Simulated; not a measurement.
# CeB6, r2SCAN: a self-consistent calculation at fixed positions

Program: an electronic-structure code (development build), plane waves with its own PAW datasets. The cell matches entry 2102953 of the Crystallography Open Database, at 1.003 times its volume per atom.

## Input

Lengths are in Å, energies in eV and positions fractional. Keys for the starting density, mixing and convergence are left out.

```yaml
crystal:
  lattice:
    - [4.14964081, 0.0, 0.0]
    - [0.0, 4.14964081, 0.0]
    - [0.0, 0.0, 4.14964081]
  atoms:
    - { symbol: Ce, position: [0.5, 0.5, 0.5], spin: 1.0 }
    - { symbol: B, position: [0.0, 0.0, 0.3009] }
    - { symbol: B, position: [0.0, 0.0, 0.6991] }
    - { symbol: B, position: [0.3009, 0.0, 0.0] }
    - { symbol: B, position: [0.6991, 0.0, 0.0] }
    - { symbol: B, position: [0.0, 0.3009, 0.0] }
    - { symbol: B, position: [0.0, 0.6991, 0.0] }
kpoints:
  mp_grid: { grid: [4, 4, 4], shift: [0.5, 0.5, 0.5] }
magnetization:
  spin_polarized: true
scf:
  occupations: { method: fermi_dirac }
hamiltonian:
  pseudopotentials: { kind: paw }
  xc: r2scan
basis:
  ecutwfc: 500
```

## Result

- Free energy: -7533.2514 eV per cell, -1076.1788 eV per atom (its zero depends on the PAW datasets)
- Energy extrapolated to zero smearing: -7533.2239 eV per cell
- Valence electrons: 30
- k-points at the start of the run: 32 (the crystal's symmetry wasn't imposed)
- Spin: collinear
- Total spin moment of the cell: about 1.2 μB

Electrons near each atom are the smooth valence density's integral over a sphere (radii in Å: Ce 1.40, B 1.15). The spheres may overlap, only waves up to 11 Å⁻¹ are summed, and the values aren't ionic charges. The spin moments are the program's own, from other spheres that don't overlap.

| Atom | Electrons | Spin moment, μB |
|---|---|---|
| Ce 1 | 9.30 | 1.10 |
| B 2 | 3.59 | 0.00 |
| B 3 | 3.59 | 0.00 |
| B 4 | 3.59 | 0.00 |
| B 5 | 3.59 | 0.00 |
| B 6 | 3.59 | 0.00 |
| B 7 | 3.59 | 0.00 |

Long-wave Fourier components of the smooth valence density, as its integral over the cell times exp(-iG·r), in electrons:

| h k l | d, Å | Re | Im |
|---|---|---|---|
| 0 0 1 | 4.150 | -0.10 | 0.00 |
| 0 1 0 | 4.150 | -0.10 | 0.00 |
| 1 0 0 | 4.150 | -0.10 | 0.00 |
| 0 1 1 | 2.934 | 5.40 | 0.00 |
| 0 1 -1 | 2.934 | 5.40 | 0.00 |
| 1 0 1 | 2.934 | 5.40 | 0.00 |
| 1 0 -1 | 2.934 | 5.40 | 0.00 |
| 1 1 0 | 2.934 | 5.40 | 0.00 |
| 1 -1 0 | 2.934 | 5.40 | 0.00 |
| 1 1 1 | 2.396 | -4.76 | 0.00 |
| 1 1 -1 | 2.396 | -4.74 | 0.00 |
| 1 -1 1 | 2.396 | -4.74 | 0.00 |
| 1 -1 -1 | 2.396 | -4.74 | 0.00 |
| 0 0 2 | 2.075 | 3.34 | 0.00 |

This state isn't known to be the ground state. An open f shell has many self-consistent states, and a run often ends in a higher one.
